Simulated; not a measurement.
# Co2Ti2Li2O8, PBE +U: a self-consistent calculation at fixed positions

Program: an electronic-structure code (development build), plane waves with its own PAW datasets. The cell is a known structure type with other elements put in, at an estimated volume. It was generated, and needn't be a real material.

## Input

Lengths are in Å, energies in eV and positions fractional. Keys for the starting density, mixing and convergence are left out.

```yaml
crystal:
  lattice:
    - [0.0, 5.84931457, 0.0]
    - [5.69024547, 0.0, 0.0]
    - [2.84512274, 2.92465779, -4.40460393]
  atoms:
    - { symbol: Co, position: [0.637, 0.387, 0.226], spin: 3.0 }
    - { symbol: Co, position: [0.363, 0.613, 0.774], spin: -3.0 }
    - { symbol: Ti, position: [0.0, 0.0, 0.0], spin: 1.0 }
    - { symbol: Ti, position: [0.5, 0.0, 0.0], spin: -1.0 }
    - { symbol: Li, position: [0.0, 0.0, 0.5] }
    - { symbol: Li, position: [0.0, 0.5, 0.5] }
    - { symbol: O, position: [0.285, 0.275, 0.45] }
    - { symbol: O, position: [0.765, 0.275, 0.45] }
    - { symbol: O, position: [0.715, 0.725, 0.55] }
    - { symbol: O, position: [0.235, 0.725, 0.55] }
    - { symbol: O, position: [0.25, 0.23, 0.0] }
    - { symbol: O, position: [0.25, 0.77, 0.0] }
    - { symbol: O, position: [0.75, 0.23, 0.0] }
    - { symbol: O, position: [0.75, 0.77, 0.0] }
kpoints:
  mp_grid: { grid: [4, 4, 4], shift: [0.0, 0.0, 0.5] }
magnetization:
  spin_polarized: true
scf:
  occupations: { method: fermi_dirac, width: 0.089 }
hamiltonian:
  pseudopotentials: { kind: paw }
  xc: pbe
  hubbard:
    projectors: atomic
    sites:
      - { species: Co, l: d, u_eff: 6.64 }
      - { species: Ti, l: d, u_eff: 5.64 }
basis:
  ecutwfc: 420
```

## Result

- Free energy: -20186.0608 eV per cell, -1441.8615 eV per atom (its zero depends on the PAW datasets)
- Energy extrapolated to zero smearing: -20186.0533 eV per cell
- Valence electrons: 112
- k-points at the start of the run: 32 (the crystal's symmetry wasn't imposed)
- Spin: collinear
- Total spin moment of the cell: about 0.0 μB

Electrons near each atom are the smooth valence density's integral over a sphere (radii in Å: Co 1.39, Ti 1.40, Li 1.40, O 0.95). The spheres may overlap, only waves up to 11 Å⁻¹ are summed, and the values aren't ionic charges. The spin moments are the program's own, from other spheres that don't overlap.

| Atom | Electrons | Spin moment, μB |
|---|---|---|
| Co 1 | 18.23 | 2.51 |
| Co 2 | 18.23 | -2.51 |
| Ti 3 | 11.33 | 0.00 |
| Ti 4 | 11.33 | 0.00 |
| Li 5 | 3.30 | 0.00 |
| Li 6 | 3.30 | 0.00 |
| O 7 | 5.67 | 0.27 |
| O 8 | 5.67 | 0.26 |
| O 9 | 5.67 | -0.27 |
| O 10 | 5.67 | -0.27 |
| O 11 | 5.80 | -0.04 |
| O 12 | 5.80 | -0.04 |
| O 13 | 5.80 | 0.04 |
| O 14 | 5.80 | 0.04 |

Long-wave Fourier components of the smooth valence density, as the integral over the cell of the density times exp(-iG·r), in electrons:

| h k l | d, Å | Re | Im |
|---|---|---|---|
| 1 0 1 | 4.873 | 15.8 | 0.00 |
| 1 0 0 | 4.873 | -15.8 | 0.00 |
| 0 1 1 | 4.780 | -4.34 | 0.00 |
| 0 1 0 | 4.780 | -4.34 | 0.00 |
| 0 0 1 | 4.405 | 18.4 | 0.00 |
| 1 1 2 | 2.993 | -24.6 | 0.00 |
| 1 -1 1 | 2.993 | -24.6 | 0.00 |
| 1 -1 -1 | 2.993 | 24.6 | 0.00 |
| 1 1 0 | 2.993 | 24.6 | 0.00 |
| 2 0 1 | 2.925 | -14.6 | 0.00 |
| 0 2 1 | 2.845 | 34.6 | 0.00 |
| 1 0 2 | 2.624 | 22.0 | 0.00 |
| 1 0 -1 | 2.624 | -22.0 | 0.00 |
| 0 1 2 | 2.609 | 34.5 | 0.00 |

This state isn't known to be the ground state.
